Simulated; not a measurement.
# Rh2Bi2, PBE: a self-consistent calculation at fixed positions

Program: an electronic-structure code (development build), plane waves with its own PAW datasets. The cell is disordered. It was generated, and needn't be a real material.

## Input

Lengths are in Å, energies in eV and positions fractional. Keys for the starting density, mixing and convergence are left out.

```yaml
crystal:
  lattice:
    - [3.489591, -0.406215, 0.314745]
    - [0.348718, 5.114188, 0.20221]
    - [-0.137436, 0.604314, 4.590109]
  atoms:
    - { symbol: Rh, position: [0.6352, 0.597582, 0.198477] }
    - { symbol: Rh, position: [0.430651, 0.108867, 0.07729] }
    - { symbol: Bi, position: [0.969336, 0.246239, 0.613211] }
    - { symbol: Bi, position: [0.272765, 0.746359, 0.684513] }
kpoints:
  mp_grid: { grid: [5, 4, 4], shift: [0.0, 0.0, 0.0] }
magnetization:
  spin_polarized: false
scf:
  occupations: { method: fermi_dirac }
  lower_state_search: "off"
hamiltonian:
  pseudopotentials: { kind: paw }
  xc: pbe
basis:
  ecutwfc: 420
```

## Result

- Free energy: -37596.7747 eV per cell, -9399.1937 eV per atom (its zero depends on the PAW datasets)
- Energy extrapolated to zero smearing: -37596.7109 eV per cell
- Valence electrons: 64
- k-points at the start of the run: 42
- Spin: not polarised

Electrons near each atom are the smooth valence density's integral over a sphere (radii in Å: Rh 1.40, Bi 1.40). The spheres may overlap, only waves up to 11 Å⁻¹ are summed, and the values aren't ionic charges.

| Atom | Electrons |
|---|---|
| Rh 1 | 16.19 |
| Rh 2 | 16.17 |
| Bi 3 | 13.00 |
| Bi 4 | 12.99 |

Long-wave Fourier components of the smooth valence density, as its integral over the cell times exp(-iG·r), in electrons:

| h k l | d, Å | Re | Im |
|---|---|---|---|
| 0 1 0 | 5.051 | -0.61 | -0.82 |
| 0 0 1 | 4.560 | 3.91 | -2.29 |
| 0 1 1 | 3.712 | 5.88 | 3.84 |
| 1 0 0 | 3.519 | -11.2 | -3.36 |
| 0 1 -1 | 3.131 | 4.04 | -5.86 |
| 1 -1 0 | 2.961 | -3.26 | -3.08 |
| 1 0 1 | 2.859 | -4.40 | 15.1 |
| 1 1 0 | 2.819 | 0.17 | -15.6 |
| 1 0 -1 | 2.718 | -25.3 | -13.4 |
| 1 1 1 | 2.559 | -14.0 | 14.2 |
| 1 -1 -1 | 2.549 | 13.6 | -0.07 |
| 0 2 0 | 2.526 | -7.84 | -18.1 |
| 1 -1 1 | 2.423 | -7.82 | -24.7 |
| 0 2 1 | 2.387 | -1.79 | -22.4 |

This state isn't known to be the ground state.
